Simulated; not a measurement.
# LuFe2O3, r2SCAN +U with spin-orbit coupling: a self-consistent calculation at fixed positions

Program: an electronic-structure code (development build), plane waves with its own PAW datasets. The cell is a crystal's, with a point defect. It was generated, and needn't be a real material.

## Input

Lengths are in Å, energies in eV and positions fractional. Keys for the starting density, mixing and convergence are left out.

```yaml
crystal:
  lattice:
    - [3.538497, -0.000957, -1.1e-05]
    - [-1.770077, 3.067602, -0.002511]
    - [0.000526, -2.051861, 8.674468]
  atoms:
    - { symbol: Lu, position: [0.948371, 0.985603, 0.994053] }
    - { symbol: Fe, position: [0.186846, 0.382621, 0.643463], spin: 4, spin_axis: [6.0e-05, -0.23019, 0.97315] }
    - { symbol: Fe, position: [0.780617, 0.607597, 0.350635], spin: -4, spin_axis: [6.0e-05, -0.23019, 0.97315] }
    - { symbol: O, position: [0.880421, 0.785862, 0.619532] }
    - { symbol: O, position: [0.285458, 0.54641, 0.882694] }
    - { symbol: O, position: [0.734943, 0.439992, 0.110035] }
kpoints:
  mp_grid: { grid: [6, 6, 2], shift: [0.0, 0.5, 0.5] }
magnetization:
  noncollinear: true
  spin_orbit: true
scf:
  occupations: { method: fermi_dirac, width: 0.0709 }
hamiltonian:
  pseudopotentials: { kind: paw_fr }
  xc: r2scan
  hubbard:
    projectors: all-electron-ortho-atomic
    sites: [{ species: Fe, l: d, u_eff: 2.13 }]
total_charge: -1
basis:
  ecutwfc: 500
```

## Result

- Free energy: -25385.4073 eV per cell, -4230.9012 eV per atom (its zero depends on the PAW datasets)
- Energy extrapolated to zero smearing: -25385.4023 eV per cell
- Valence electrons: 76
- k-points at the start of the run: 72
- Spin: spinor wavefunctions
- Total spin moment of the cell: about (0.0, 0.0, 0.0) μB

Electrons near each atom are the smooth valence density's integral over a sphere (radii in Å: Lu 1.40, Fe 1.40, O 0.95). The spheres may overlap, only waves up to 11 Å⁻¹ are summed, and the values aren't ionic charges. The spin moments are the program's own, under a smooth weight round each atom that overlaps its neighbours', so an atom can show some of a neighbour's spin and they needn't add up to the total.

| Atom | Electrons | Spin moment (x, y, z), μB |
|---|---|---|
| Lu 1 | 23.15 | 0.00, 0.00, 0.00 |
| Fe 2 | 15.74 | 0.00, -0.76, 3.23 |
| Fe 3 | 15.00 | 0.00, 0.76, -3.22 |
| O 4 | 5.75 | 0.00, -0.10, 0.44 |
| O 5 | 5.80 | 0.00, -0.02, 0.10 |
| O 6 | 5.78 | 0.00, 0.04, -0.15 |

Eigenvalues of the Hubbard occupation matrices (spin and orbital together):

- Fe 2 3d: 0.05 0.07 0.09 0.24 0.97 0.98 0.99 0.99 1.00 1.00
- Fe 3 3d: 0.02 0.03 0.04 0.40 0.96 0.99 0.99 1.00 1.00 1.00

Long-wave Fourier components of the smooth valence density, as its integral over the cell times exp(-iG·r), in electrons:

| h k l | d, Å | Re | Im |
|---|---|---|---|
| 0 0 1 | 8.673 | 9.62 | 4.66 |
| 0 0 2 | 4.336 | 15.1 | -3.77 |
| 0 1 -1 | 3.047 | 13.7 | -2.92 |
| 1 -1 0 | 3.045 | 28.2 | 2.40 |
| 1 0 0 | 3.043 | 25.0 | 9.27 |
| 1 -1 1 | 2.985 | -13.4 | 7.63 |
| 0 1 0 | 2.984 | -7.71 | 4.92 |
| 1 0 -1 | 2.983 | -11.9 | -0.78 |
| 0 0 3 | 2.891 | 35.6 | 6.03 |
| 0 1 -2 | 2.776 | 31.9 | 1.27 |
| 1 -1 -1 | 2.772 | 26.8 | 2.42 |
| 1 0 1 | 2.771 | 28.1 | 7.25 |
| 1 -1 2 | 2.642 | 20.9 | 3.50 |
| 1 0 -2 | 2.642 | 22.2 | 9.26 |

This state isn't known to be the ground state.
